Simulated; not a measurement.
# Bi4Pb2LaS9, RPBE: a self-consistent calculation at fixed positions

Program: an electronic-structure code (development build), plane waves with its own PAW datasets. The cell is a known structure type with other elements put in, at an estimated volume. It was generated, and needn't be a real material.

## Input

Lengths are in Å, energies in eV and positions fractional. Keys for the starting density, mixing and convergence are left out.

```yaml
crystal:
  lattice:
    - [0.0, 4.06169, 0.0]
    - [6.661131, -2.030845, 0.0]
    - [2.629901, 0.0, -15.11539]
  atoms:
    - { symbol: Bi, position: [0.74841, 0.49682, 0.87418] }
    - { symbol: Bi, position: [0.25159, 0.50318, 0.12582] }
    - { symbol: Bi, position: [0.34673, 0.69346, 0.56472] }
    - { symbol: Bi, position: [0.65327, 0.30654, 0.43528] }
    - { symbol: Pb, position: [0.04613, 0.09226, 0.68288] }
    - { symbol: Pb, position: [0.95387, 0.90774, 0.31712] }
    - { symbol: La, position: [0.0, 0.0, 0.0] }
    - { symbol: S, position: [0.6358, 0.2716, 0.0361] }
    - { symbol: S, position: [0.3642, 0.7284, 0.9639] }
    - { symbol: S, position: [0.1138, 0.2276, 0.844] }
    - { symbol: S, position: [0.8862, 0.7724, 0.156] }
    - { symbol: S, position: [0.0, 0.0, 0.5] }
    - { symbol: S, position: [0.7064, 0.4128, 0.6146] }
    - { symbol: S, position: [0.2936, 0.5872, 0.3854] }
    - { symbol: S, position: [0.4085, 0.817, 0.7266] }
    - { symbol: S, position: [0.5915, 0.183, 0.2734] }
kpoints:
  mp_grid: { grid: [5, 3, 2], shift: [0.0, 0.0, 0.5] }
magnetization:
  spin_polarized: false
scf:
  occupations: { method: fermi_dirac }
  lower_state_search: "off"
hamiltonian:
  pseudopotentials: { kind: paw }
  xc: rpbe
basis:
  ecutwfc: 420
```

## Result

- Free energy: -87909.8684 eV per cell, -5494.3668 eV per atom (its zero depends on the PAW datasets)
- Energy extrapolated to zero smearing: -87909.7921 eV per cell
- Valence electrons: 153
- k-points at the start of the run: 15
- Spin: not polarised

Electrons near each atom are the smooth valence density's integral over a sphere (radii in Å: Bi 1.40, Pb 1.40, La 1.40, S 1.32). The spheres may overlap, only waves up to 11 Å⁻¹ are summed, and the values aren't ionic charges.

| Atom | Electrons |
|---|---|
| Bi 1 | 12.59 |
| Bi 2 | 12.59 |
| Bi 3 | 12.64 |
| Bi 4 | 12.64 |
| Pb 5 | 11.94 |
| Pb 6 | 11.94 |
| La 7 | 8.38 |
| S 8 | 5.38 |
| S 9 | 5.38 |
| S 10 | 5.40 |
| S 11 | 5.40 |
| S 12 | 5.29 |
| S 13 | 5.27 |
| S 14 | 5.27 |
| S 15 | 5.27 |
| S 16 | 5.27 |

Long-wave Fourier components of the smooth valence density, as its integral over the cell times exp(-iG·r), in electrons:

| h k l | d, Å | Re | Im |
|---|---|---|---|
| 0 0 1 | 15.115 | -5.38 | 0.00 |
| 0 0 2 | 7.558 | 12.5 | 0.00 |
| 0 1 0 | 6.562 | -5.08 | 0.00 |
| 0 1 1 | 6.436 | -5.77 | 0.00 |
| 0 1 -1 | 5.675 | -11.9 | 0.00 |
| 0 1 2 | 5.438 | -2.07 | 0.00 |
| 0 0 3 | 5.038 | 6.22 | 0.00 |
| 0 1 -2 | 4.582 | -20.0 | 0.00 |
| 0 1 3 | 4.375 | 17.0 | 0.00 |
| 1 0 0 | 3.880 | 8.29 | 0.00 |
| 1 -1 0 | 3.880 | 8.28 | 0.00 |
| 1 0 1 | 3.805 | 7.54 | 0.00 |
| 1 -1 -1 | 3.805 | 7.54 | 0.00 |
| 0 0 4 | 3.779 | -14.7 | 0.00 |

This state isn't known to be the ground state.
